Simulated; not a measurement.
# Pd4Au2I2, a composed functional: a self-consistent calculation at fixed positions

Program: an electronic-structure code (development build), plane waves with its own PAW datasets. The cell is a known structure type with other elements put in, then strained and with its atoms displaced. It was generated, and needn't be a real material.

## Input

Lengths are in Å, energies in eV and positions fractional. Keys for the starting density, mixing and convergence are left out.

```yaml
crystal:
  lattice:
    - [3.664241, -0.047436, 0.020574]
    - [-0.147115, 11.643104, 0.135953]
    - [0.024048, 0.051241, 4.277459]
  atoms:
    - { symbol: Pd, position: [0.503333, 0.074688, 0.235602] }
    - { symbol: Pd, position: [0.52675, 0.413044, 0.190295] }
    - { symbol: Pd, position: [0.473042, 0.907056, 0.778789] }
    - { symbol: Pd, position: [0.477356, 0.574841, 0.815859] }
    - { symbol: Au, position: [0.983514, 0.018193, 0.501468] }
    - { symbol: Au, position: [0.983708, 0.51043, 0.517651] }
    - { symbol: I, position: [0.977227, 0.252544, 0.77814] }
    - { symbol: I, position: [0.962903, 0.74367, 0.266657] }
kpoints:
  mp_grid: { grid: [5, 2, 4], shift: [0.0, 0.5, 0.5] }
magnetization:
  spin_polarized: false
scf:
  occupations: { method: methfessel_paxton, width: 0.0672 }
  lower_state_search: "off"
hamiltonian:
  pseudopotentials: { kind: paw }
  xc: { exchange: r2scan, correlation: pbe }
basis:
  ecutwfc: 500
```

## Result

- Free energy: -69313.4279 eV per cell, -8664.1785 eV per atom (its zero depends on the PAW datasets)
- Energy extrapolated to zero smearing: -69313.4273 eV per cell
- Valence electrons: 144
- k-points at the start of the run: 20
- Spin: not polarised

Electrons near each atom are the smooth valence density's integral over a sphere (radii in Å: Pd 1.40, Au 1.40, I 1.40). The spheres may overlap, only waves up to 11 Å⁻¹ are summed, and the values aren't ionic charges.

| Atom | Electrons |
|---|---|
| Pd 1 | 17.64 |
| Pd 2 | 17.24 |
| Pd 3 | 17.19 |
| Pd 4 | 17.47 |
| Au 5 | 18.38 |
| Au 6 | 18.16 |
| I 7 | 15.00 |
| I 8 | 15.01 |

Long-wave Fourier components of the smooth valence density, as its integral over the cell times exp(-iG·r), in electrons:

| h k l | d, Å | Re | Im |
|---|---|---|---|
| 0 1 0 | 11.638 | -1.33 | -0.33 |
| 0 2 0 | 5.819 | 35.9 | -3.48 |
| 0 0 1 | 4.276 | -13.7 | 1.25 |
| 0 1 1 | 4.045 | -8.08 | -4.49 |
| 0 1 -1 | 3.983 | -4.26 | 0.32 |
| 0 3 0 | 3.879 | -0.02 | -2.06 |
| 1 0 0 | 3.663 | -2.73 | 5.55 |
| 1 -1 0 | 3.520 | -2.90 | -0.74 |
| 0 2 1 | 3.486 | -22.6 | 6.55 |
| 1 1 0 | 3.469 | 1.78 | -3.10 |
| 0 2 -1 | 3.407 | -16.6 | 5.50 |
| 1 -2 0 | 3.137 | -20.7 | 4.74 |
| 1 2 0 | 3.065 | -21.3 | -8.91 |
| 0 4 0 | 2.909 | 19.8 | -11.1 |

This state isn't known to be the ground state.
